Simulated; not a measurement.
# GeS4DyLi2, PBE: a self-consistent calculation at fixed positions

Program: an electronic-structure code (development build), plane waves with its own PAW datasets. The cell is disordered. It was generated, and needn't be a real material.

## Input

Lengths are in Å, energies in eV and positions fractional. Keys for the starting density, mixing and convergence are left out.

```yaml
crystal:
  lattice:
    - [5.241724, -0.555361, -0.634229]
    - [0.354332, 6.120466, 0.280643]
    - [0.279157, 0.315781, 5.297256]
  atoms:
    - { symbol: Ge, position: [0.483242, 0.997691, 0.278975] }
    - { symbol: S, position: [0.90338, 0.022153, 0.566483] }
    - { symbol: S, position: [0.465365, 0.607438, 0.123855] }
    - { symbol: S, position: [0.603089, 0.711431, 0.685778] }
    - { symbol: S, position: [0.701957, 0.387287, 0.48175] }
    - { symbol: Dy, position: [0.978344, 0.26211, 0.042261] }
    - { symbol: Li, position: [0.43758, 0.095737, 0.763655] }
    - { symbol: Li, position: [0.110921, 0.637591, 0.593697] }
kpoints:
  mp_grid: { grid: [4, 3, 4], shift: [0.0, 0.5, 0.0] }
magnetization:
  spin_polarized: false
scf:
  occupations: { method: fermi_dirac }
  lower_state_search: "off"
hamiltonian:
  pseudopotentials: { kind: paw }
  xc: pbe
basis:
  ecutwfc: 420
```

## Result

- Free energy: -18916.2857 eV per cell, -2364.5357 eV per atom (its zero depends on the PAW datasets)
- Energy extrapolated to zero smearing: -18915.8428 eV per cell
- Valence electrons: 64
- k-points at the start of the run: 26
- Spin: not polarised

Electrons near each atom are the smooth valence density's integral over a sphere (radii in Å: Ge 1.40, S 1.32, Dy 1.40, Li 1.40). The spheres may overlap, only waves up to 11 Å⁻¹ are summed, and the values aren't ionic charges.

| Atom | Electrons |
|---|---|
| Ge 1 | 12.71 |
| S 2 | 5.28 |
| S 3 | 5.17 |
| S 4 | 5.22 |
| S 5 | 5.25 |
| Dy 6 | 17.81 |
| Li 7 | 2.65 |
| Li 8 | 2.51 |

Long-wave Fourier components of the smooth valence density, as its integral over the cell times exp(-iG·r), in electrons:

| h k l | d, Å | Re | Im |
|---|---|---|---|
| 0 1 0 | 6.095 | 7.86 | -12.7 |
| 1 0 0 | 5.289 | -1.73 | 7.36 |
| 0 0 1 | 5.271 | 4.81 | -10.3 |
| 0 1 1 | 4.210 | -9.72 | -19.4 |
| 1 -1 0 | 4.087 | -10.9 | 16.1 |
| 1 1 0 | 3.908 | -3.66 | -18.9 |
| 1 0 -1 | 3.868 | 13.5 | -10.5 |
| 0 1 -1 | 3.796 | 1.12 | -5.99 |
| 1 0 1 | 3.612 | 9.12 | 3.56 |
| 1 -1 -1 | 3.441 | -3.01 | 4.63 |
| 1 1 1 | 3.164 | -5.27 | -7.76 |
| 1 1 -1 | 3.115 | 5.12 | -18.9 |
| 1 -1 1 | 3.054 | 3.23 | 24.0 |
| 0 2 0 | 3.047 | -1.50 | -3.25 |

This state isn't known to be the ground state.
